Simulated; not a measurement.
# Se16Ga8Cd4S, a composed functional: a self-consistent calculation at fixed positions

Program: an electronic-structure code (development build), plane waves with its own PAW datasets. The cell is a crystal's, with a point defect. It was generated, and needn't be a real material.

## Input

Lengths are in Å, energies in eV and positions fractional. Keys for the starting density, mixing and convergence are left out.

```yaml
crystal:
  lattice:
    - [2.882799, 8.72121, 5.423479]
    - [8.640692, -2.893378, 5.405618]
    - [2.884338, 2.898, -5.40974]
  atoms:
    - { symbol: Se, position: [0.200429, 0.088688, 0.030681] }
    - { symbol: Se, position: [0.204561, 0.586385, 0.527939] }
    - { symbol: Se, position: [0.696736, 0.3465, 0.77818] }
    - { symbol: Se, position: [0.702655, 0.842731, 0.282791] }
    - { symbol: Se, position: [0.314764, 0.41015, 0.993196] }
    - { symbol: Se, position: [0.312972, 0.916512, 0.476779] }
    - { symbol: Se, position: [0.81953, 0.15227, 0.220302] }
    - { symbol: Se, position: [0.811086, 0.655333, 0.726213] }
    - { symbol: Se, position: [0.426955, 0.225328, 0.394944] }
    - { symbol: Se, position: [0.429246, 0.727102, 0.899694] }
    - { symbol: Se, position: [0.935165, 0.471359, 0.150765] }
    - { symbol: Se, position: [0.923649, 0.977728, 0.644633] }
    - { symbol: Se, position: [0.044557, 0.278226, 0.607332] }
    - { symbol: Se, position: [0.064244, 0.780674, 0.095673] }
    - { symbol: Se, position: [0.562456, 0.024819, 0.854213] }
    - { symbol: Se, position: [0.555977, 0.523611, 0.349415] }
    - { symbol: Ga, position: [0.379013, 0.445032, 0.317006] }
    - { symbol: Ga, position: [0.370897, 0.941748, 0.807419] }
    - { symbol: Ga, position: [0.881121, 0.183805, 0.560892] }
    - { symbol: Ga, position: [0.877265, 0.688475, 0.054729] }
    - { symbol: Ga, position: [0.248401, 0.122561, 0.385569] }
    - { symbol: Ga, position: [0.246965, 0.621708, 0.880605] }
    - { symbol: Ga, position: [0.746237, 0.372165, 0.124746] }
    - { symbol: Ga, position: [0.740618, 0.873896, 0.616409] }
    - { symbol: Cd, position: [0.001202, 0.000546, 0.005758] }
    - { symbol: Cd, position: [0.00273, 0.492525, 0.496727] }
    - { symbol: Cd, position: [0.498208, 0.248506, 0.750529] }
    - { symbol: Cd, position: [0.504653, 0.745916, 0.248703] }
    - { symbol: S, position: [0.000476, 0.235182, 0.179487] }
kpoints:
  mp_grid: { grid: [2, 2, 3], shift: [0.0, 0.5, 0.5] }
magnetization:
  spin_polarized: false
scf:
  occupations: { method: fermi_dirac }
  lower_state_search: "off"
hamiltonian:
  pseudopotentials: { kind: paw }
  xc: { exchange: r2scan, correlation: pbe }
total_charge: -2
basis:
  ecutwfc: 500
```

## Result

- Free energy: -151933.3224 eV per cell, -5239.0801 eV per atom (its zero depends on the PAW datasets)
- Energy extrapolated to zero smearing: -151933.2153 eV per cell
- Valence electrons: 448
- k-points at the start of the run: 6
- Spin: not polarised

Electrons near each atom are the smooth valence density's integral over a sphere (radii in Å: Se 1.40, Ga 1.40, Cd 1.40, S 1.32). The spheres may overlap, only waves up to 11 Å⁻¹ are summed, and the values aren't ionic charges.

| Atom | Electrons |
|---|---|
| Se 1 | 15.35 |
| Se 2 | 15.23 |
| Se 3 | 15.16 |
| Se 4 | 15.24 |
| Se 5 | 15.23 |
| Se 6 | 15.24 |
| Se 7 | 15.32 |
| Se 8 | 15.17 |
| Se 9 | 15.20 |
| Se 10 | 15.19 |
| Se 11 | 15.24 |
| Se 12 | 15.23 |
| Se 13 | 15.31 |
| Se 14 | 15.20 |
| Se 15 | 15.17 |
| Se 16 | 15.27 |
| Ga 17 | 12.43 |
| Ga 18 | 12.31 |
| Ga 19 | 12.36 |
| Ga 20 | 12.20 |
| Ga 21 | 12.10 |
| Ga 22 | 12.06 |
| Ga 23 | 12.08 |
| Ga 24 | 12.12 |
| Cd 25 | 19.03 |
| Cd 26 | 18.92 |
| Cd 27 | 18.86 |
| Cd 28 | 18.86 |
| S 29 | 5.69 |

Long-wave Fourier components of the smooth valence density, as its integral over the cell times exp(-iG·r), in electrons:

| h k l | d, Å | Re | Im |
|---|---|---|---|
| 1 0 0 | 10.248 | 5.54 | -0.25 |
| 0 1 0 | 10.036 | 1.15 | -7.40 |
| 1 1 0 | 8.401 | 2.01 | -7.30 |
| 0 0 1 | 6.634 | 2.33 | -6.71 |
| 1 -1 0 | 6.359 | 2.34 | 8.34 |
| 0 1 -1 | 6.123 | 4.25 | -0.61 |
| 1 0 1 | 5.870 | 0.73 | -5.80 |
| 1 1 -1 | 5.413 | 58.4 | 2.94 |
| 1 0 -1 | 5.310 | 4.70 | 3.35 |
| 2 1 0 | 5.167 | 1.84 | -8.93 |
| 2 0 0 | 5.124 | 22.7 | 55.5 |
| 1 -1 1 | 5.112 | 20.4 | -55.7 |
| 0 1 1 | 5.088 | 18.3 | 45.8 |
| 1 2 0 | 5.085 | 11.6 | -49.8 |

This state isn't known to be the ground state.
